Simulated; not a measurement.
# W4Se8, a composed functional: a self-consistent calculation at fixed positions

Program: an electronic-structure code (development build), plane waves with its own PAW datasets. The cell is a slab in vacuum. It was generated, and needn't be a real material.

## Input

Lengths are in Å, energies in eV and positions fractional. Keys for the starting density, mixing and convergence are left out.

```yaml
crystal:
  lattice:
    - [3.192889, 0.0, 0.0]
    - [1.471004, 2.869722, 0.0]
    - [0.0, 0.0, 41.97881751]
  atoms:
    - { symbol: W, position: [0.177751, 0.396664, 0.47950052] }
    - { symbol: W, position: [0.989795, 0.463432, 0.79751693] }
    - { symbol: W, position: [0.628805, 0.699112, 0.3133758] }
    - { symbol: W, position: [0.342667, 0.779364, 0.63336541] }
    - { symbol: Se, position: [0.204283, 0.398159, 0.27657266] }
    - { symbol: Se, position: [0.155369, 0.354352, 0.59471458] }
    - { symbol: Se, position: [0.469255, 0.721999, 0.43521206] }
    - { symbol: Se, position: [0.394514, 0.68032, 0.75707871] }
    - { symbol: Se, position: [0.166436, 0.429183, 0.35426309] }
    - { symbol: Se, position: [0.025864, 0.423748, 0.67307987] }
    - { symbol: Se, position: [0.638329, 0.609419, 0.20248307] }
    - { symbol: Se, position: [0.496606, 0.689939, 0.52084995] }
kpoints:
  mp_grid: { grid: [6, 6, 1], shift: [0.5, 0.5, 0.0] }
magnetization:
  spin_polarized: false
scf:
  occupations: { method: fermi_dirac }
  lower_state_search: "off"
hamiltonian:
  pseudopotentials: { kind: paw }
  xc: { exchange: b88, correlation: pbe }
efield:
  axis: 3
  dipole_correction: true
  amplitude: -0.035
basis:
  ecutwfc: 420
```

## Result

- Free energy: -85528.8001 eV per cell, -7127.4000 eV per atom (its zero depends on the PAW datasets)
- Energy extrapolated to zero smearing: -85528.7368 eV per cell
- Valence electrons: 184
- k-points at the start of the run: 18
- Spin: not polarised

Electrons near each atom are the smooth valence density's integral over a sphere (radii in Å: W 1.40, Se 1.40). The spheres may overlap, only waves up to 11 Å⁻¹ are summed, and the values aren't ionic charges.

| Atom | Electrons |
|---|---|
| W 1 | 12.44 |
| W 2 | 12.22 |
| W 3 | 12.84 |
| W 4 | 12.76 |
| Se 5 | 15.45 |
| Se 6 | 15.42 |
| Se 7 | 15.09 |
| Se 8 | 15.25 |
| Se 9 | 15.28 |
| Se 10 | 15.28 |
| Se 11 | 14.50 |
| Se 12 | 15.23 |

Long-wave Fourier components of the smooth valence density, as its integral over the cell times exp(-iG·r), in electrons:

| h k l | d, Å | Re | Im |
|---|---|---|---|
| 0 0 1 | 41.979 | -82.5 | 0.19 |
| 0 0 2 | 20.989 | -34.0 | 0.06 |
| 0 0 3 | 13.993 | 7.14 | 6.02 |
| 0 0 4 | 10.495 | 18.5 | -10.3 |
| 0 0 5 | 8.396 | 6.09 | -7.21 |
| 0 0 6 | 6.997 | 15.7 | 33.7 |
| 0 0 7 | 5.997 | -32.8 | -27.0 |
| 0 0 8 | 5.247 | -6.72 | -7.99 |
| 0 0 9 | 4.664 | 15.5 | 14.9 |
| 0 0 10 | 4.198 | 10.1 | 9.14 |
| 0 0 11 | 3.816 | -3.08 | 0.72 |
| 0 0 12 | 3.498 | 0.88 | -45.9 |
| 0 0 13 | 3.229 | -22.2 | 49.3 |
| 0 0 14 | 2.998 | 7.86 | -3.80 |

This state isn't known to be the ground state.
